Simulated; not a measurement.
# AgCd2Au, LDA: a self-consistent calculation at fixed positions

Program: an electronic-structure code (development build), plane waves with its own PAW datasets. The cell matches entry 2310024 of the Crystallography Open Database, at 0.992 times its volume per atom.

## Input

Lengths are in Å, energies in eV and positions fractional. Keys for the starting density, mixing and convergence are left out.

```yaml
crystal:
  lattice:
    - [0.0, 3.314689, 3.314689]
    - [3.314689, 0.0, 3.314689]
    - [3.314689, 3.314689, 0.0]
  atoms:
    - { symbol: Ag, position: [0.0, 0.0, 0.0] }
    - { symbol: Cd, position: [0.25, 0.25, 0.25] }
    - { symbol: Cd, position: [0.75, 0.75, 0.75] }
    - { symbol: Au, position: [0.5, 0.5, 0.5] }
kpoints:
  mp_grid: { grid: [5, 5, 5], shift: [0.0, 0.0, 0.0] }
magnetization:
  spin_polarized: false
scf:
  occupations: { method: cold, width: 0.0244 }
  lower_state_search: "off"
hamiltonian:
  pseudopotentials: { kind: paw }
  xc: lda
basis:
  ecutwfc: 420
```

## Result

- Free energy: -36559.4537 eV per cell, -9139.8634 eV per atom (its zero depends on the PAW datasets)
- Energy extrapolated to zero smearing: -36559.4533 eV per cell
- Valence electrons: 78
- k-points at the start of the run: 10
- Spin: not polarised

Electrons near each atom are the smooth valence density's integral over a sphere (radii in Å: Ag 1.40, Cd 1.40, Au 1.40). The spheres may overlap, only waves up to 11 Å⁻¹ are summed, and the values aren't ionic charges.

| Atom | Electrons |
|---|---|
| Ag 1 | 18.10 |
| Cd 2 | 18.83 |
| Cd 3 | 18.83 |
| Au 4 | 17.87 |

Long-wave Fourier components of the smooth valence density, as the integral over the cell of the density times exp(-iG·r), in electrons:

| h k l | d, Å | Re | Im |
|---|---|---|---|
| 0 1 0 | 3.828 | 0.62 | 0.00 |
| 1 0 0 | 3.828 | 0.62 | 0.00 |
| 0 0 1 | 3.828 | 0.62 | 0.00 |
| 1 1 1 | 3.828 | 0.62 | 0.00 |
| 1 1 0 | 3.315 | -2.43 | 0.00 |
| 0 1 1 | 3.315 | -2.43 | 0.00 |
| 1 0 1 | 3.315 | -2.43 | 0.00 |
| 0 1 -1 | 2.344 | 40.9 | 0.00 |
| 1 0 -1 | 2.344 | 40.9 | 0.00 |
| 1 -1 0 | 2.344 | 40.9 | 0.00 |
| 1 1 2 | 2.344 | 40.9 | 0.00 |
| 1 2 1 | 2.344 | 40.9 | 0.00 |
| 2 1 1 | 2.344 | 40.9 | 0.00 |
| 0 2 1 | 1.999 | 1.32 | 0.00 |

This state isn't known to be the ground state.
